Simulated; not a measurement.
# Sm2Br8La2, a composed functional: a self-consistent calculation at fixed positions

Program: an electronic-structure code (development build), plane waves with its own PAW datasets. The cell is a known structure type with other elements put in, at an estimated volume. It was generated, and needn't be a real material.

## Input

Lengths are in Å, energies in eV and positions fractional. Keys for the starting density, mixing and convergence are left out.

```yaml
crystal:
  lattice:
    - [-1.518156, 0.0, 7.75749]
    - [6.804715, 0.0, 0.0]
    - [2.643279, 6.807373, 3.878745]
  atoms:
    - { symbol: Sm, position: [0.36411, 0.61411, 0.27178] }
    - { symbol: Sm, position: [0.63589, 0.38589, 0.72822] }
    - { symbol: Br, position: [0.36766, 0.63307, 0.87344] }
    - { symbol: Br, position: [0.7589, 0.99349, 0.87344] }
    - { symbol: Br, position: [0.63234, 0.36693, 0.12656] }
    - { symbol: Br, position: [0.2411, 0.00651, 0.12656] }
    - { symbol: Br, position: [0.94483, 0.35436, 0.35398] }
    - { symbol: Br, position: [0.70119, 0.79166, 0.35398] }
    - { symbol: Br, position: [0.05517, 0.64564, 0.64602] }
    - { symbol: Br, position: [0.29881, 0.20834, 0.64602] }
    - { symbol: La, position: [0.00076, 0.75076, 0.99848] }
    - { symbol: La, position: [0.99924, 0.24924, 0.00152] }
kpoints:
  mp_grid: { grid: [3, 3, 3], shift: [0.5, 0.5, 0.5] }
magnetization:
  spin_polarized: false
scf:
  occupations: { method: fermi_dirac }
  lower_state_search: "off"
hamiltonian:
  pseudopotentials: { kind: paw }
  xc: { exchange: b88, correlation: pbe }
basis:
  ecutwfc: 420
```

## Result

- Free energy: -51465.6949 eV per cell, -4288.8079 eV per atom (its zero depends on the PAW datasets)
- Energy extrapolated to zero smearing: -51464.8238 eV per cell
- Valence electrons: 110
- k-points at the start of the run: 10
- Spin: not polarised

Electrons near each atom are the smooth valence density's integral over a sphere (radii in Å: Sm 1.40, Br 1.40, La 1.40). The spheres may overlap, only waves up to 11 Å⁻¹ are summed, and the values aren't ionic charges.

| Atom | Electrons |
|---|---|
| Sm 1 | 13.71 |
| Sm 2 | 13.71 |
| Br 3 | 6.16 |
| Br 4 | 6.16 |
| Br 5 | 6.16 |
| Br 6 | 6.16 |
| Br 7 | 6.14 |
| Br 8 | 6.14 |
| Br 9 | 6.14 |
| Br 10 | 6.14 |
| La 11 | 8.32 |
| La 12 | 8.32 |

Long-wave Fourier components of the smooth valence density, as its integral over the cell times exp(-iG·r), in electrons:

| h k l | d, Å | Re | Im |
|---|---|---|---|
| 0 0 1 | 6.807 | 15.9 | 0.00 |
| 1 0 0 | 6.740 | -0.33 | 0.00 |
| 1 0 1 | 6.740 | -0.33 | 0.00 |
| 0 1 0 | 5.996 | -20.0 | 0.00 |
| 0 1 1 | 5.996 | 20.0 | 0.00 |
| 1 -1 1 | 4.335 | 17.5 | 0.00 |
| 1 -1 -1 | 4.335 | -17.5 | 0.00 |
| 1 0 2 | 3.917 | 15.8 | 0.00 |
| 1 0 -1 | 3.917 | 15.8 | 0.00 |
| 2 0 1 | 3.879 | 20.7 | 0.00 |
| 1 1 0 | 3.834 | 18.8 | 0.00 |
| 1 1 2 | 3.834 | -18.8 | 0.00 |
| 0 1 2 | 3.753 | 4.60 | 0.00 |
| 0 1 -1 | 3.753 | -4.60 | 0.00 |

This state isn't known to be the ground state.
